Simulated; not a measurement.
# F6Rb2KCr, LDA: a self-consistent calculation at fixed positions

Program: an electronic-structure code (development build), plane waves with its own PAW datasets. The cell matches entry 1532268 of the Crystallography Open Database, at 0.999 times its volume per atom.

## Input

Lengths are in Å, energies in eV and positions fractional. Keys for the starting density, mixing and convergence are left out.

```yaml
crystal:
  lattice:
    - [0.0, 4.40715192, 4.40715192]
    - [4.40715192, 0.0, 4.40715192]
    - [4.40715192, 4.40715192, 0.0]
  atoms:
    - { symbol: F, position: [0.78, 0.22, 0.22] }
    - { symbol: F, position: [0.22, 0.78, 0.22] }
    - { symbol: F, position: [0.22, 0.78, 0.78] }
    - { symbol: F, position: [0.78, 0.22, 0.78] }
    - { symbol: F, position: [0.22, 0.22, 0.78] }
    - { symbol: F, position: [0.78, 0.78, 0.22] }
    - { symbol: Rb, position: [0.25, 0.25, 0.25] }
    - { symbol: Rb, position: [0.75, 0.75, 0.75] }
    - { symbol: K, position: [0.5, 0.5, 0.5] }
    - { symbol: Cr, position: [0.0, 0.0, 0.0] }
kpoints:
  mp_grid: { grid: [4, 4, 4], shift: [0.0, 0.0, 0.0] }
magnetization:
  spin_polarized: false
scf:
  occupations: { method: fermi_dirac }
  lower_state_search: "off"
hamiltonian:
  pseudopotentials: { kind: paw }
  xc: lda
basis:
  ecutwfc: 420
```

## Result

- Free energy: -15933.0193 eV per cell, -1593.3019 eV per atom (its zero depends on the PAW datasets)
- Energy extrapolated to zero smearing: -15932.8144 eV per cell
- Valence electrons: 83
- k-points at the start of the run: 8
- Spin: not polarised

Electrons near each atom are the smooth valence density's integral over a sphere (radii in Å: F 0.96, Rb 1.40, K 1.40, Cr 1.40). The spheres may overlap, only waves up to 11 Å⁻¹ are summed, and the values aren't ionic charges.

| Atom | Electrons |
|---|---|
| F 1 | 6.68 |
| F 2 | 6.68 |
| F 3 | 6.68 |
| F 4 | 6.68 |
| F 5 | 6.68 |
| F 6 | 6.68 |
| Rb 7 | 7.42 |
| Rb 8 | 7.42 |
| K 9 | 7.96 |
| Cr 10 | 14.16 |

Long-wave Fourier components of the smooth valence density, as its integral over the cell times exp(-iG·r), in electrons:

| h k l | d, Å | Re | Im |
|---|---|---|---|
| 0 0 1 | 5.089 | 12.0 | 0.00 |
| 0 1 0 | 5.089 | 12.0 | 0.00 |
| 1 0 0 | 5.089 | 12.0 | 0.00 |
| 1 1 1 | 5.089 | 12.0 | 0.00 |
| 0 1 1 | 4.407 | 19.3 | 0.00 |
| 1 0 1 | 4.407 | 19.3 | 0.00 |
| 1 1 0 | 4.407 | 19.3 | 0.00 |
| 0 1 -1 | 3.116 | 13.7 | 0.00 |
| 1 0 -1 | 3.116 | 13.7 | 0.00 |
| 1 1 2 | 3.116 | 13.7 | 0.00 |
| 1 -1 0 | 3.116 | 13.7 | 0.00 |
| 1 2 1 | 3.116 | 13.7 | 0.00 |
| 2 1 1 | 3.116 | 13.7 | 0.00 |
| 0 1 2 | 2.658 | 2.36 | 0.00 |

This state isn't known to be the ground state.
